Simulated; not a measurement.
# YP, r2SCAN0: a self-consistent calculation at fixed positions

Program: an electronic-structure code (development build), plane waves with its own PAW datasets. The cell is a known structure type with other elements put in, at an estimated volume. It was generated, and needn't be a real material.

## Input

Lengths are in Å, energies in eV and positions fractional. Keys for the starting density, mixing and convergence are left out.

```yaml
crystal:
  lattice:
    - [0.0, 2.807998, 2.807998]
    - [2.807998, 0.0, 2.807998]
    - [2.807998, 2.807998, 0.0]
  atoms:
    - { symbol: "Y", position: [0.5, 0.5, 0.5] }
    - { symbol: P, position: [0.0, 0.0, 0.0] }
kpoints:
  mp_grid: { grid: [3, 3, 3], shift: [0, 0, 0] }
magnetization:
  spin_polarized: false
scf:
  occupations: { method: fermi_dirac, width: 0.0962 }
hamiltonian:
  pseudopotentials: { kind: paw }
  xc: r2scan0
basis:
  ecutwfc: 500
```

## Result

The hybrid ran on the mesh above. Its free energy and density were then corrected to a 6×6×6 mesh, by adding the change that an r2SCAN run showed between the two meshes.

- Free energy: -4622.0777 eV per cell, -2311.0388 eV per atom (its zero depends on the PAW datasets)
- Valence electrons: 16
- k-points at the start of the run: 4
- Spin: not polarised

Electrons near each atom are the smooth valence density's integral over a sphere (radii in Å: Y 1.40, P 1.39). The spheres may overlap, only waves up to 11 Å⁻¹ are summed, and the values aren't ionic charges.

| Atom | Electrons |
|---|---|
| Y 1 | 8.81 |
| P 2 | 4.80 |

Long-wave Fourier components of the smooth valence density, as the integral over the cell of the density times exp(-iG·r), in electrons:

| h k l | d, Å | Re | Im |
|---|---|---|---|
| 0 0 1 | 3.242 | -3.42 | 0.00 |
| 0 1 0 | 3.242 | -3.42 | 0.00 |
| 1 0 0 | 3.242 | -3.42 | 0.00 |
| 1 1 1 | 3.242 | -3.42 | 0.00 |
| 0 1 1 | 2.808 | 6.45 | 0.00 |
| 1 0 1 | 2.808 | 6.45 | 0.00 |
| 1 1 0 | 2.808 | 6.45 | 0.00 |
| 0 1 -1 | 1.986 | 3.03 | 0.00 |
| 1 0 -1 | 1.986 | 3.03 | 0.00 |
| 1 1 2 | 1.986 | 3.03 | 0.00 |
| 1 -1 0 | 1.986 | 3.03 | 0.00 |
| 1 2 1 | 1.986 | 3.03 | 0.00 |
| 2 1 1 | 1.986 | 3.03 | 0.00 |
| 0 1 2 | 1.693 | -2.06 | 0.00 |

This state isn't known to be the ground state.
